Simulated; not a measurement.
# B3Pt9Li3, r2SCAN: a self-consistent calculation at fixed positions

Program: an electronic-structure code (development build), plane waves with its own PAW datasets. The cell is a slab in vacuum. It was generated, and needn't be a real material.

## Input

Lengths are in Å, energies in eV and positions fractional. Keys for the starting density, mixing and convergence are left out.

```yaml
crystal:
  lattice:
    - [9.877228, 0.0, 0.0]
    - [0.115225, -2.535477, 0.0]
    - [0.0, 0.0, 18.820974]
  atoms:
    - { symbol: B, position: [0.123114, 0.491195, 0.11524] }
    - { symbol: B, position: [0.623833, 0.968409, 0.258375] }
    - { symbol: B, position: [0.127544, 0.991548, 0.401391] }
    - { symbol: Pt, position: [0.814365, 0.487202, 0.259862] }
    - { symbol: Pt, position: [0.537363, 0.468199, 0.181791] }
    - { symbol: Pt, position: [0.558117, 0.516192, 0.33793] }
    - { symbol: Pt, position: [0.320538, 0.516542, 0.410819] }
    - { symbol: Pt, position: [0.520438, 0.479212, 0.030468] }
    - { symbol: Pt, position: [0.047198, 0.423052, 0.323846] }
    - { symbol: Li, position: [0.800193, 0.998742, 0.395451] }
    - { symbol: Li, position: [0.80315, 0.036006, 0.116456] }
    - { symbol: Li, position: [0.308796, 0.964185, 0.256313] }
    - { symbol: Pt, position: [0.031619, 0.976059, 0.190962] }
    - { symbol: Pt, position: [0.308833, 0.955076, 0.107934] }
    - { symbol: Pt, position: [0.03318, 0.998202, 0.03227] }
kpoints:
  mp_grid: { grid: [2, 7, 1], shift: [0.5, 0.5, 0.0] }
magnetization:
  spin_polarized: false
scf:
  occupations: { method: fermi_dirac }
  lower_state_search: "off"
hamiltonian:
  pseudopotentials: { kind: paw }
  xc: r2scan
basis:
  ecutwfc: 500
```

## Result

- Free energy: -113914.5320 eV per cell, -7594.3021 eV per atom (its zero depends on the PAW datasets)
- Energy extrapolated to zero smearing: -113914.4190 eV per cell
- Valence electrons: 180
- k-points at the start of the run: 7
- Spin: not polarised

Electrons near each atom are the smooth valence density's integral over a sphere (radii in Å: B 1.15, Pt 1.40, Li 1.40). The spheres may overlap, only waves up to 11 Å⁻¹ are summed, and the values aren't ionic charges.

| Atom | Electrons |
|---|---|
| B 1 | 3.19 |
| B 2 | 3.42 |
| B 3 | 2.83 |
| Pt 4 | 17.32 |
| Pt 5 | 17.32 |
| Pt 6 | 17.36 |
| Pt 7 | 17.06 |
| Pt 8 | 16.89 |
| Pt 9 | 17.44 |
| Li 10 | 2.52 |
| Li 11 | 2.56 |
| Li 12 | 2.55 |
| Pt 13 | 17.41 |
| Pt 14 | 17.18 |
| Pt 15 | 17.13 |

Long-wave Fourier components of the smooth valence density, as the integral over the cell of the density times exp(-iG·r), in electrons:

| h k l | d, Å | Re | Im |
|---|---|---|---|
| 0 0 1 | 18.821 | 28.5 | -122 |
| 1 0 0 | 9.867 | -3.92 | -14.7 |
| 0 0 2 | 9.411 | -19.3 | -7.47 |
| 1 0 1 | 8.739 | -0.22 | -3.14 |
| 1 0 -1 | 8.739 | 2.38 | -0.83 |
| 1 0 2 | 6.810 | -15.7 | -25.3 |
| 1 0 -2 | 6.810 | -6.42 | -24.4 |
| 0 0 3 | 6.274 | 25.6 | -23.0 |
| 1 0 3 | 5.294 | -35.1 | 23.4 |
| 1 0 -3 | 5.294 | 39.9 | -9.55 |
| 2 0 0 | 4.934 | 42.0 | -10.5 |
| 2 0 1 | 4.772 | 18.7 | -31.9 |
| 2 0 -1 | 4.772 | 33.8 | 16.3 |
| 0 0 4 | 4.705 | -5.01 | -15.1 |

This state isn't known to be the ground state.
